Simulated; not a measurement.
# Cu2O4H4, HSE06: a self-consistent calculation at fixed positions

Program: an electronic-structure code (development build), plane waves with its own PAW datasets. The cell is strained, with displaced atoms. It was generated, and needn't be a real material.

## Input

Lengths are in Å, energies in eV and positions fractional. Keys for the starting density, mixing and convergence are left out.

```yaml
crystal:
  lattice:
    - [2.965065, 0.002742, 0.026734]
    - [1.477604, -5.313529, 0.002417]
    - [-0.047682, -0.010867, -5.265646]
  atoms:
    - { symbol: Cu, position: [0.203762, 0.636671, 0.745314] }
    - { symbol: Cu, position: [0.82205, 0.3677, 0.246358] }
    - { symbol: O, position: [0.551911, 0.88431, 0.744953] }
    - { symbol: O, position: [0.431753, 0.119316, 0.248916] }
    - { symbol: O, position: [0.807124, 0.404965, 0.802835] }
    - { symbol: O, position: [0.191768, 0.593756, 0.297208] }
    - { symbol: H, position: [0.532893, 0.980811, 0.580578] }
    - { symbol: H, position: [0.477244, 0.007404, 0.087308] }
    - { symbol: H, position: [0.930569, 0.204666, 0.802586] }
    - { symbol: H, position: [0.098329, 0.797217, 0.32996] }
kpoints:
  mp_grid: { grid: [4, 2, 2], shift: [0, 0, 0] }
magnetization:
  spin_polarized: false
scf:
  occupations: { method: fermi_dirac, width: 0.1217 }
hamiltonian:
  pseudopotentials: { kind: paw }
  xc: hse06
basis:
  ecutwfc: 420
```

## Result

The hybrid ran on the mesh above. Its free energy and density were then corrected to a 6×4×4 mesh, by adding the change that a PBE run showed between the two meshes.

- Free energy: -15576.8054 eV per cell, -1557.6805 eV per atom (its zero depends on the PAW datasets)
- Valence electrons: 66
- k-points at the start of the run: 12
- Spin: not polarised

Electrons near each atom are the smooth valence density's integral over a sphere (radii in Å: Cu 1.40, O 0.95, H 0.66). The spheres may overlap, only waves up to 11 Å⁻¹ are summed, and the values aren't ionic charges.

| Atom | Electrons |
|---|---|
| Cu 1 | 19.00 |
| Cu 2 | 19.04 |
| O 3 | 5.83 |
| O 4 | 5.80 |
| O 5 | 5.78 |
| O 6 | 5.76 |
| H 7 | 0.95 |
| H 8 | 0.88 |
| H 9 | 0.82 |
| H 10 | 0.77 |

Long-wave Fourier components of the smooth valence density, as its integral over the cell times exp(-iG·r), in electrons:

| h k l | d, Å | Re | Im |
|---|---|---|---|
| 0 1 0 | 5.315 | -21.8 | 0.23 |
| 0 0 1 | 5.265 | -0.19 | -0.03 |
| 0 1 1 | 3.748 | -24.1 | -2.64 |
| 0 1 -1 | 3.733 | 23.7 | -3.51 |
| 1 0 0 | 2.857 | 5.12 | -1.28 |
| 1 1 0 | 2.854 | 6.43 | -1.61 |
| 0 2 0 | 2.657 | 0.75 | 0.17 |
| 0 0 2 | 2.632 | -42.0 | 2.86 |
| 1 0 -1 | 2.531 | -14.3 | 5.03 |
| 1 1 -1 | 2.527 | 13.1 | -5.54 |
| 1 1 1 | 2.492 | -13.1 | -0.76 |
| 1 0 1 | 2.492 | 14.5 | 0.76 |
| 0 2 1 | 2.376 | 11.9 | 1.71 |
| 0 2 -1 | 2.369 | -11.7 | 2.99 |

This state isn't known to be the ground state.
